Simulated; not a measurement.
# S6Be2Cl2As4, RPBE: a self-consistent calculation at fixed positions

Program: an electronic-structure code (development build), plane waves with its own PAW datasets. The cell is a known structure type with other elements put in, at an estimated volume, with no exact symmetry. It was generated, and needn't be a real material.

## Input

Lengths are in Å, energies in eV and positions fractional. Keys for the starting density, mixing and convergence are left out.

```yaml
crystal:
  lattice:
    - [7.30831892, 0.02597362, -0.04934217]
    - [0.01337647, 3.74312982, 0.03846972]
    - [-2.39091317, 0.09317008, 10.06508061]
  atoms:
    - { symbol: S, position: [0.045076, 0.272657, 0.155766] }
    - { symbol: S, position: [0.967498, 0.764424, 0.871417] }
    - { symbol: Be, position: [0.047973, 0.276914, 0.414255] }
    - { symbol: Be, position: [0.918394, 0.763796, 0.603621] }
    - { symbol: S, position: [0.695719, 0.285649, 0.579313] }
    - { symbol: S, position: [0.334908, 0.768042, 0.416105] }
    - { symbol: S, position: [0.196426, 0.276372, 0.668611] }
    - { symbol: S, position: [0.789881, 0.720899, 0.331725] }
    - { symbol: Cl, position: [0.576872, 0.254591, 0.897917] }
    - { symbol: Cl, position: [0.402459, 0.732532, 0.095355] }
    - { symbol: As, position: [0.539005, 0.219217, 0.345595] }
    - { symbol: As, position: [0.456447, 0.796852, 0.656248] }
    - { symbol: As, position: [0.19995, 0.251755, 0.926244] }
    - { symbol: As, position: [0.81036, 0.748476, 0.082995] }
kpoints:
  mp_grid: { grid: [3, 5, 2], shift: [0.5, 0.5, 0.0] }
magnetization:
  spin_polarized: false
scf:
  occupations: { method: fermi_dirac }
  lower_state_search: "off"
hamiltonian:
  pseudopotentials: { kind: paw }
  xc: rpbe
basis:
  ecutwfc: 420
```

## Result

- Free energy: -27233.9709 eV per cell, -1945.2836 eV per atom (its zero depends on the PAW datasets)
- Energy extrapolated to zero smearing: -27233.8751 eV per cell
- Valence electrons: 114
- k-points at the start of the run: 16
- Spin: not polarised

Electrons near each atom are the smooth valence density's integral over a sphere (radii in Å: S 1.32, Be 1.31, Cl 1.28, As 1.40). The spheres may overlap, only waves up to 11 Å⁻¹ are summed, and the values aren't ionic charges.

| Atom | Electrons |
|---|---|
| S 1 | 5.18 |
| S 2 | 5.22 |
| Be 3 | 1.19 |
| Be 4 | 1.29 |
| S 5 | 5.25 |
| S 6 | 5.25 |
| S 7 | 5.17 |
| S 8 | 5.23 |
| Cl 9 | 6.17 |
| Cl 10 | 6.19 |
| As 11 | 13.74 |
| As 12 | 13.64 |
| As 13 | 13.64 |
| As 14 | 13.62 |

Long-wave Fourier components of the smooth valence density, as its integral over the cell times exp(-iG·r), in electrons:

| h k l | d, Å | Re | Im |
|---|---|---|---|
| 0 0 1 | 10.047 | 8.85 | -0.96 |
| 1 0 0 | 7.099 | -16.3 | -0.91 |
| 1 0 -1 | 6.582 | 5.02 | -1.23 |
| 1 0 1 | 5.240 | 34.0 | -2.26 |
| 0 0 2 | 5.024 | 7.05 | -0.19 |
| 1 0 -2 | 4.656 | -0.11 | 1.38 |
| 0 1 0 | 3.743 | 2.70 | -0.17 |
| 1 0 2 | 3.706 | 12.4 | -2.62 |
| 2 0 -1 | 3.629 | -17.8 | 0.21 |
| 2 0 0 | 3.549 | 3.25 | 2.19 |
| 0 1 1 | 3.531 | -1.97 | 1.81 |
| 0 1 -1 | 3.484 | -3.46 | -0.82 |
| 1 0 -3 | 3.352 | -30.6 | -3.27 |
| 0 0 3 | 3.349 | 21.2 | 0.70 |

This state isn't known to be the ground state.
